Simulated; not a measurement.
# Re3Zn2As4, r2SCAN: a self-consistent calculation at fixed positions

Program: an electronic-structure code (development build), plane waves with its own PAW datasets. The cell is a known structure type with other elements put in, at an estimated volume. It was generated, and needn't be a real material.

## Input

Lengths are in Å, energies in eV and positions fractional. Keys for the starting density, mixing and convergence are left out.

```yaml
crystal:
  lattice:
    - [0.0, 4.021409, 0.0]
    - [7.563167, -2.010704, 0.0]
    - [2.539679, 0.0, -5.940699]
  atoms:
    - { symbol: Re, position: [0.1437, 0.2874, 0.41856] }
    - { symbol: Re, position: [0.8563, 0.7126, 0.58144] }
    - { symbol: Re, position: [0.0, 0.0, 0.0] }
    - { symbol: Zn, position: [0.32838, 0.65676, 0.96341] }
    - { symbol: Zn, position: [0.67162, 0.34324, 0.03659] }
    - { symbol: As, position: [0.20638, 0.41276, 0.83267] }
    - { symbol: As, position: [0.79362, 0.58724, 0.16733] }
    - { symbol: As, position: [0.48895, 0.9779, 0.67972] }
    - { symbol: As, position: [0.51105, 0.0221, 0.32028] }
kpoints:
  mp_grid: { grid: [5, 3, 3], shift: [0.0, 0.5, 0.0] }
magnetization:
  spin_polarized: false
scf:
  occupations: { method: fermi_dirac }
  lower_state_search: "off"
hamiltonian:
  pseudopotentials: { kind: paw }
  xc: r2scan
basis:
  ecutwfc: 500
```

## Result

- Free energy: -58737.1623 eV per cell, -6526.3514 eV per atom (its zero depends on the PAW datasets)
- Energy extrapolated to zero smearing: -58736.9440 eV per cell
- Valence electrons: 129
- k-points at the start of the run: 23
- Spin: not polarised

Electrons near each atom are the smooth valence density's integral over a sphere (radii in Å: Re 1.40, Zn 1.40, As 1.40). The spheres may overlap, only waves up to 11 Å⁻¹ are summed, and the values aren't ionic charges.

| Atom | Electrons |
|---|---|
| Re 1 | 13.11 |
| Re 2 | 13.11 |
| Re 3 | 13.13 |
| Zn 4 | 11.68 |
| Zn 5 | 11.68 |
| As 6 | 14.21 |
| As 7 | 14.21 |
| As 8 | 14.21 |
| As 9 | 14.21 |

Long-wave Fourier components of the smooth valence density, as its integral over the cell times exp(-iG·r), in electrons:

| h k l | d, Å | Re | Im |
|---|---|---|---|
| 0 1 0 | 6.954 | -1.44 | 0.00 |
| 0 0 1 | 5.941 | 13.3 | 0.00 |
| 0 1 1 | 5.775 | -23.5 | 0.00 |
| 1 0 0 | 3.863 | -2.80 | 0.00 |
| 1 -1 0 | 3.863 | -2.81 | 0.00 |
| 0 1 -1 | 3.834 | -9.58 | 0.00 |
| 0 2 1 | 3.702 | -0.67 | 0.00 |
| 0 2 0 | 3.477 | 16.6 | 0.00 |
| 1 0 1 | 3.413 | 19.1 | 0.00 |
| 1 -1 -1 | 3.413 | 19.1 | 0.00 |
| 0 1 2 | 3.228 | 13.7 | 0.00 |
| 1 0 -1 | 3.088 | -12.4 | 0.00 |
| 1 -1 1 | 3.088 | -12.4 | 0.00 |
| 1 1 1 | 3.041 | 26.9 | 0.00 |

This state isn't known to be the ground state.
